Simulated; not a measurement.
# Cs2YCl6Na, a composed functional: a self-consistent calculation at fixed positions

Program: an electronic-structure code (development build), plane waves with its own PAW datasets. The cell is strained, with displaced atoms. It was generated, and needn't be a real material.

## Input

Lengths are in Å, energies in eV and positions fractional. Keys for the starting density, mixing and convergence are left out.

```yaml
crystal:
  lattice:
    - [-0.012244, 5.198893, 5.176613]
    - [5.264185, -0.027053, 5.191422]
    - [5.243691, 5.193207, -0.006558]
  atoms:
    - { symbol: Cs, position: [0.247065, 0.233021, 0.25217] }
    - { symbol: Cs, position: [0.762425, 0.72823, 0.760952] }
    - { symbol: "Y", position: [0.997091, 0.009972, 0.009591] }
    - { symbol: Cl, position: [0.764869, 0.239377, 0.250195] }
    - { symbol: Cl, position: [0.245247, 0.757789, 0.228868] }
    - { symbol: Cl, position: [0.260963, 0.759494, 0.747115] }
    - { symbol: Cl, position: [0.773441, 0.252146, 0.742486] }
    - { symbol: Cl, position: [0.26258, 0.212404, 0.758001] }
    - { symbol: Cl, position: [0.765793, 0.77126, 0.216836] }
    - { symbol: Na, position: [0.497346, 0.485556, 0.525282] }
kpoints:
  mp_grid: { grid: [3, 3, 3], shift: [0.5, 0.0, 0.5] }
magnetization:
  spin_polarized: false
scf:
  occupations: { method: fermi_dirac }
  lower_state_search: "off"
hamiltonian:
  pseudopotentials: { kind: paw }
  xc: { exchange: { rpw86: 0.83, b88: 0.17 }, correlation: lyp }
basis:
  ecutwfc: 420
```

## Result

- Free energy: -23395.6306 eV per cell, -2339.5631 eV per atom (its zero depends on the PAW datasets)
- Energy extrapolated to zero smearing: -23395.6306 eV per cell
- Valence electrons: 80
- k-points at the start of the run: 14
- Spin: not polarised

Electrons near each atom are the smooth valence density's integral over a sphere (radii in Å: Cs 1.40, Y 1.40, Cl 1.28, Na 1.40). The spheres may overlap, only waves up to 11 Å⁻¹ are summed, and the values aren't ionic charges.

| Atom | Electrons |
|---|---|
| Cs 1 | 6.66 |
| Cs 2 | 6.66 |
| Y 3 | 9.11 |
| Cl 4 | 6.30 |
| Cl 5 | 6.30 |
| Cl 6 | 6.27 |
| Cl 7 | 6.29 |
| Cl 8 | 6.32 |
| Cl 9 | 6.30 |
| Na 10 | 8.35 |

Long-wave Fourier components of the smooth valence density, as its integral over the cell times exp(-iG·r), in electrons:

| h k l | d, Å | Re | Im |
|---|---|---|---|
| 0 1 0 | 6.050 | 3.59 | -1.13 |
| 1 0 0 | 6.027 | 2.54 | -0.12 |
| 0 0 1 | 6.019 | 2.96 | 0.96 |
| 1 1 1 | 6.008 | 2.39 | -0.46 |
| 0 1 1 | 5.260 | 15.2 | -0.50 |
| 1 0 1 | 5.210 | 15.3 | -1.91 |
| 1 1 0 | 5.187 | 15.4 | -2.08 |
| 1 -1 0 | 3.713 | 12.7 | -1.52 |
| 1 2 1 | 3.696 | 13.0 | 0.14 |
| 1 0 -1 | 3.691 | 12.9 | 2.85 |
| 1 1 2 | 3.690 | 12.7 | -1.68 |
| 0 1 -1 | 3.683 | 13.0 | 4.43 |
| 2 1 1 | 3.668 | 12.9 | -1.03 |
| 0 2 1 | 3.173 | -0.42 | -0.90 |

This state isn't known to be the ground state.
